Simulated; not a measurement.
# N2EuCr, r2SCAN: a self-consistent calculation at fixed positions

Program: an electronic-structure code (development build), plane waves with its own PAW datasets. The cell is a known structure type with other elements put in, then strained and with its atoms displaced. It was generated, and needn't be a real material.

## Input

Lengths are in Å, energies in eV and positions fractional. Keys for the starting density, mixing and convergence are left out.

```yaml
crystal:
  lattice:
    - [3.404816, -0.019197, 0.025494]
    - [-1.719033, 2.868151, -0.042547]
    - [0.053357, -1.962756, 5.648166]
  atoms:
    - { symbol: "N", position: [0.244409, 0.486038, 0.719968] }
    - { symbol: "N", position: [0.769389, 0.523995, 0.278485] }
    - { symbol: Eu, position: [0.007308, 0.032757, 0.999536] }
    - { symbol: Cr, position: [0.496941, 0.015666, 0.49387] }
kpoints:
  mp_grid: { grid: [6, 7, 3], shift: [0.5, 0.0, 0.0] }
magnetization:
  spin_polarized: false
scf:
  occupations: { method: fermi_dirac }
  lower_state_search: standard
hamiltonian:
  pseudopotentials: { kind: paw }
  xc: r2scan
basis:
  ecutwfc: 500
```

## Result

- Free energy: -12927.1290 eV per cell, -3231.7822 eV per atom (its zero depends on the PAW datasets)
- Energy extrapolated to zero smearing: -12927.0350 eV per cell
- Valence electrons: 41
- k-points at the start of the run: 63
- Spin: not polarised

Electrons near each atom are the smooth valence density's integral over a sphere (radii in Å: N 1.02, Eu 1.40, Cr 1.40). The spheres may overlap, only waves up to 11 Å⁻¹ are summed, and the values aren't ionic charges.

| Atom | Electrons |
|---|---|
| N 1 | 4.72 |
| N 2 | 4.74 |
| Eu 3 | 14.85 |
| Cr 4 | 13.02 |

Long-wave Fourier components of the smooth valence density, as its integral over the cell times exp(-iG·r), in electrons:

| h k l | d, Å | Re | Im |
|---|---|---|---|
| 0 0 1 | 5.627 | 0.12 | -0.43 |
| 1 -1 0 | 2.885 | 0.41 | 0.41 |
| 1 0 0 | 2.869 | 0.70 | -0.62 |
| 0 1 -1 | 2.827 | 0.46 | -0.68 |
| 0 0 2 | 2.813 | 11.7 | 0.67 |
| 1 -1 1 | 2.796 | 11.2 | 2.90 |
| 1 0 -1 | 2.750 | 11.2 | -0.29 |
| 0 1 0 | 2.690 | 10.8 | -2.42 |
| 1 0 1 | 2.398 | 20.6 | -0.07 |
| 0 1 -2 | 2.389 | 20.3 | -3.16 |
| 1 -1 -1 | 2.386 | 20.5 | 1.71 |
| 1 -1 2 | 2.243 | 1.11 | -0.30 |
| 1 0 -2 | 2.202 | 0.79 | 0.00 |
| 0 1 1 | 2.160 | 0.65 | -0.93 |

This state isn't known to be the ground state.
